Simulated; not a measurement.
# Si16C15, r2SCAN: a self-consistent calculation at fixed positions

Program: an electronic-structure code (development build), plane waves with its own PAW datasets. The cell is a slab in vacuum. It was generated, and needn't be a real material.

## Input

Lengths are in Å, energies in eV and positions fractional. Keys for the starting density, mixing and convergence are left out.

```yaml
crystal:
  lattice:
    - [12.37853112, 0.0, 0.0]
    - [-6.18926556, 10.72012241, 0.0]
    - [0.0, 0.0, 12.0]
  atoms:
    - { symbol: Si, position: [0.0, 0.0, 0.5], spin: 0.3333 }
    - { symbol: Si, position: [0.0, 0.25, 0.5] }
    - { symbol: Si, position: [0.0, 0.5, 0.5] }
    - { symbol: Si, position: [0.0, 0.75, 0.5] }
    - { symbol: Si, position: [0.25, 0.0, 0.5] }
    - { symbol: Si, position: [0.25, 0.25, 0.5] }
    - { symbol: Si, position: [0.25, 0.5, 0.5] }
    - { symbol: Si, position: [0.25, 0.75, 0.5] }
    - { symbol: Si, position: [0.5, 0.0, 0.5] }
    - { symbol: Si, position: [0.5, 0.25, 0.5] }
    - { symbol: Si, position: [0.5, 0.5, 0.5] }
    - { symbol: Si, position: [0.5, 0.75, 0.5] }
    - { symbol: Si, position: [0.75, 0.0, 0.5], spin: 0.3333 }
    - { symbol: Si, position: [0.75, 0.25, 0.5] }
    - { symbol: Si, position: [0.75, 0.5, 0.5] }
    - { symbol: Si, position: [0.75, 0.75, 0.5], spin: 0.3333 }
    - { symbol: C, position: [0.083333333, 0.166666667, 0.5] }
    - { symbol: C, position: [0.083333333, 0.416666667, 0.5] }
    - { symbol: C, position: [0.083333333, 0.666666667, 0.5] }
    - { symbol: C, position: [0.083333333, 0.916666667, 0.5] }
    - { symbol: C, position: [0.333333333, 0.166666667, 0.5] }
    - { symbol: C, position: [0.333333333, 0.416666667, 0.5] }
    - { symbol: C, position: [0.333333333, 0.666666667, 0.5] }
    - { symbol: C, position: [0.333333333, 0.916666667, 0.5] }
    - { symbol: C, position: [0.583333333, 0.166666667, 0.5] }
    - { symbol: C, position: [0.583333333, 0.416666667, 0.5] }
    - { symbol: C, position: [0.583333333, 0.666666667, 0.5] }
    - { symbol: C, position: [0.583333333, 0.916666667, 0.5] }
    - { symbol: C, position: [0.833333333, 0.166666667, 0.5] }
    - { symbol: C, position: [0.833333333, 0.416666667, 0.5] }
    - { symbol: C, position: [0.833333333, 0.666666667, 0.5] }
kpoints:
  mp_grid: { grid: [2, 2, 1], shift: [0.0, 0.0, 0.0] }
magnetization:
  spin_polarized: true
scf:
  occupations: { method: gaussian, width: 0.0538 }
hamiltonian:
  pseudopotentials: { kind: paw }
  xc: r2scan
basis:
  ecutwfc: 500
total_charge: 1
```

## Result

- Free energy: -13985.7027 eV per cell, -451.1517 eV per atom (its zero depends on the PAW datasets)
- Energy extrapolated to zero smearing: -13985.6974 eV per cell
- Valence electrons: 123
- k-points at the start of the run: 2
- Spin: collinear
- Total spin moment of the cell: about 1.0 μB

Electrons near each atom are the smooth valence density's integral over a sphere (radii in Å: Si 1.40, C 1.06). The spheres may overlap, only waves up to 11 Å⁻¹ are summed, and the values aren't ionic charges. The spin moments are the program's own, from other spheres that don't overlap.

| Atom | Electrons | Spin moment, μB |
|---|---|---|
| Si 1 | 3.79 | 0.06 |
| Si 2 | 4.38 | 0.00 |
| Si 3 | 4.38 | 0.00 |
| Si 4 | 4.38 | 0.00 |
| Si 5 | 4.38 | 0.00 |
| Si 6 | 4.38 | 0.00 |
| Si 7 | 4.38 | 0.00 |
| Si 8 | 4.38 | 0.00 |
| Si 9 | 4.38 | 0.00 |
| Si 10 | 4.38 | 0.00 |
| Si 11 | 4.38 | 0.00 |
| Si 12 | 4.38 | 0.00 |
| Si 13 | 3.79 | 0.06 |
| Si 14 | 4.38 | 0.00 |
| Si 15 | 4.38 | 0.00 |
| Si 16 | 3.79 | 0.06 |
| C 17 | 4.20 | 0.02 |
| C 18 | 4.22 | 0.00 |
| C 19 | 4.22 | 0.00 |
| C 20 | 4.20 | 0.02 |
| C 21 | 4.22 | 0.00 |
| C 22 | 4.21 | 0.00 |
| C 23 | 4.22 | 0.00 |
| C 24 | 4.21 | 0.00 |
| C 25 | 4.22 | 0.00 |
| C 26 | 4.22 | 0.00 |
| C 27 | 4.20 | 0.02 |
| C 28 | 4.20 | 0.02 |
| C 29 | 4.20 | 0.02 |
| C 30 | 4.21 | 0.00 |
| C 31 | 4.20 | 0.02 |

Long-wave Fourier components of the smooth valence density, as its integral over the cell times exp(-iG·r), in electrons:

| h k l | d, Å | Re | Im |
|---|---|---|---|
| 0 0 1 | 12.000 | -116 | 0.00 |
| 0 1 0 | 10.720 | -3.44 | -2.00 |
| 1 0 0 | 10.720 | -2.00 | -3.44 |
| 1 -1 0 | 10.720 | -3.44 | -2.00 |
| 0 1 1 | 7.995 | 3.32 | 1.93 |
| 0 1 -1 | 7.995 | 3.32 | 1.93 |
| 1 0 1 | 7.995 | 1.93 | 3.32 |
| 1 0 -1 | 7.995 | 1.93 | 3.32 |
| 1 -1 1 | 7.995 | 3.32 | 1.93 |
| 1 -1 -1 | 7.995 | 3.32 | 1.93 |
| 1 1 0 | 6.189 | 0.00 | -3.66 |
| 1 -2 0 | 6.189 | -3.66 | 0.00 |
| 2 -1 0 | 6.189 | 0.00 | -3.66 |
| 0 0 2 | 6.000 | 98.6 | 0.00 |

This state isn't known to be the ground state.
